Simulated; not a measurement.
# Sm2Ge2Al4, PBE: a self-consistent calculation at fixed positions

Program: an electronic-structure code (development build), plane waves with its own PAW datasets. The cell is a known structure type with other elements put in, then strained and with its atoms displaced. It was generated, and needn't be a real material.

## Input

Lengths are in Å, energies in eV and positions fractional. Keys for the starting density, mixing and convergence are left out.

```yaml
crystal:
  lattice:
    - [3.836222, 0.032868, -0.074631]
    - [1.833844, -9.742444, 0.071122]
    - [0.075033, 0.042524, -3.955617]
  atoms:
    - { symbol: Sm, position: [0.198187, 0.715223, 0.758668] }
    - { symbol: Sm, position: [0.884144, 0.296226, 0.248452] }
    - { symbol: Ge, position: [0.087823, 0.978726, 0.993292] }
    - { symbol: Ge, position: [0.882806, 0.998136, 0.471286] }
    - { symbol: Al, position: [0.343349, 0.183961, 0.693716] }
    - { symbol: Al, position: [0.553027, 0.834541, 0.283492] }
    - { symbol: Al, position: [0.777005, 0.491623, 0.760903] }
    - { symbol: Al, position: [0.261187, 0.489119, 0.194855] }
kpoints:
  mp_grid: { grid: [5, 2, 5], shift: [0.5, 0.5, 0.0] }
magnetization:
  spin_polarized: false
scf:
  occupations: { method: fermi_dirac }
  lower_state_search: "off"
hamiltonian:
  pseudopotentials: { kind: paw }
  xc: pbe
basis:
  ecutwfc: 420
```

## Result

- Free energy: -27215.3659 eV per cell, -3401.9207 eV per atom (its zero depends on the PAW datasets)
- Energy extrapolated to zero smearing: -27214.6540 eV per cell
- Valence electrons: 72
- k-points at the start of the run: 25
- Spin: not polarised

Electrons near each atom are the smooth valence density's integral over a sphere (radii in Å: Sm 1.40, Ge 1.40, Al 1.40). The spheres may overlap, only waves up to 11 Å⁻¹ are summed, and the values aren't ionic charges.

| Atom | Electrons |
|---|---|
| Sm 1 | 14.01 |
| Sm 2 | 14.12 |
| Ge 3 | 13.79 |
| Ge 4 | 13.79 |
| Al 5 | 2.15 |
| Al 6 | 2.36 |
| Al 7 | 2.33 |
| Al 8 | 2.35 |

Long-wave Fourier components of the smooth valence density, as its integral over the cell times exp(-iG·r), in electrons:

| h k l | d, Å | Re | Im |
|---|---|---|---|
| 0 1 0 | 9.756 | 16.3 | 1.75 |
| 0 2 0 | 4.878 | 3.31 | 5.69 |
| 0 0 1 | 3.953 | 0.74 | -1.57 |
| 1 0 0 | 3.774 | 27.0 | -1.97 |
| 1 1 0 | 3.750 | 29.3 | -1.72 |
| 0 1 -1 | 3.691 | 17.6 | 2.83 |
| 0 1 1 | 3.636 | -19.0 | 0.97 |
| 1 -1 0 | 3.327 | -1.77 | 4.48 |
| 1 2 0 | 3.279 | 1.45 | 9.70 |
| 0 3 0 | 3.252 | 29.6 | 2.87 |
| 0 2 -1 | 3.104 | -9.64 | 4.38 |
| 0 2 1 | 3.039 | 9.00 | 0.25 |
| 1 0 1 | 2.788 | 15.4 | -15.5 |
| 1 1 1 | 2.767 | -7.23 | -7.22 |

This state isn't known to be the ground state.
